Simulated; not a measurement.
# TbSi2Pd2, r2SCAN +U: a self-consistent calculation at fixed positions

Program: an electronic-structure code (development build), plane waves with its own PAW datasets. The cell matches entry 1538945 of the Crystallography Open Database, at 0.994 times its volume per atom.

## Input

Lengths are in Å, energies in eV and positions fractional. Keys for the starting density, mixing and convergence are left out.

```yaml
crystal:
  lattice:
    - [-2.0626933, 2.0626933, 4.92671351]
    - [2.0626933, -2.0626933, 4.92671351]
    - [2.0626933, 2.0626933, -4.92671351]
  atoms:
    - { symbol: Tb, position: [0.0, 0.0, 0.0], spin: -6.0 }
    - { symbol: Si, position: [0.385, 0.385, 0.0] }
    - { symbol: Si, position: [0.615, 0.615, 0.0] }
    - { symbol: Pd, position: [0.75, 0.25, 0.5], spin: 1.0 }
    - { symbol: Pd, position: [0.25, 0.75, 0.5], spin: 1.0 }
  symmetry: { detect: false, time_reversal: true }
kpoints:
  mp_grid: { grid: [5, 5, 6], shift: [0.5, 0.5, 0.5] }
magnetization:
  spin_polarized: true
scf:
  occupations: { method: gaussian, width: 0.0381 }
  lower_state_search: "off"
hamiltonian:
  pseudopotentials: { kind: paw }
  xc: r2scan
  hubbard:
    projectors: all-electron-ortho-atomic
    sites: [{ species: Tb, l: f, u: 4.75, j: 0.79 }]
basis:
  ecutwfc: 500
```

## Result

- Free energy: -25211.1756 eV per cell, -5042.2351 eV per atom (its zero depends on the PAW datasets)
- Energy extrapolated to zero smearing: -25211.1746 eV per cell
- Valence electrons: 63
- k-points at the start of the run: 75
- Spin: collinear
- Total spin moment of the cell: about -6.2 μB

Electrons near each atom are the smooth valence density's integral over a sphere (radii in Å: Tb 1.40, Si 1.40, Pd 1.40). The spheres may overlap, only waves up to 11 Å⁻¹ are summed, and the values aren't ionic charges. The spin moments are the program's own, from other spheres that don't overlap.

| Atom | Electrons | Spin moment, μB |
|---|---|---|
| Tb 1 | 16.65 | -6.10 |
| Si 2 | 3.79 | 0.01 |
| Si 3 | 3.79 | 0.01 |
| Pd 4 | 17.62 | -0.01 |
| Pd 5 | 17.62 | -0.01 |

Eigenvalues of the Hubbard occupation matrices (spin up; spin down):

- Tb 1 4f: 0.00 0.00 0.00 0.00 0.01 0.01 1.00; 1.00 1.00 1.00 1.00 1.00 1.00 1.00

Long-wave Fourier components of the smooth valence density, as its integral over the cell times exp(-iG·r), in electrons:

| h k l | d, Å | Re | Im |
|---|---|---|---|
| 1 1 -1 | 4.927 | -14.4 | 0.00 |
| 0 1 0 | 3.805 | 10.7 | 0.00 |
| 0 1 -1 | 3.805 | 10.7 | 0.00 |
| 1 0 0 | 3.805 | 10.7 | 0.00 |
| 1 0 -1 | 3.805 | 10.7 | 0.00 |
| 0 0 1 | 2.917 | -9.68 | 0.00 |
| 1 -1 0 | 2.917 | -9.69 | 0.00 |
| 1 2 -2 | 2.570 | 10.6 | 0.00 |
| 1 2 -1 | 2.570 | 10.6 | 0.00 |
| 2 1 -2 | 2.570 | 10.6 | 0.00 |
| 2 1 -1 | 2.570 | 10.6 | 0.00 |
| 0 2 -1 | 2.510 | 29.7 | 0.00 |
| 1 1 0 | 2.510 | 29.7 | 0.00 |
| 1 1 -2 | 2.510 | 29.7 | 0.00 |

This state isn't known to be the ground state. An open f shell has many self-consistent states, and a run often ends in a higher one.
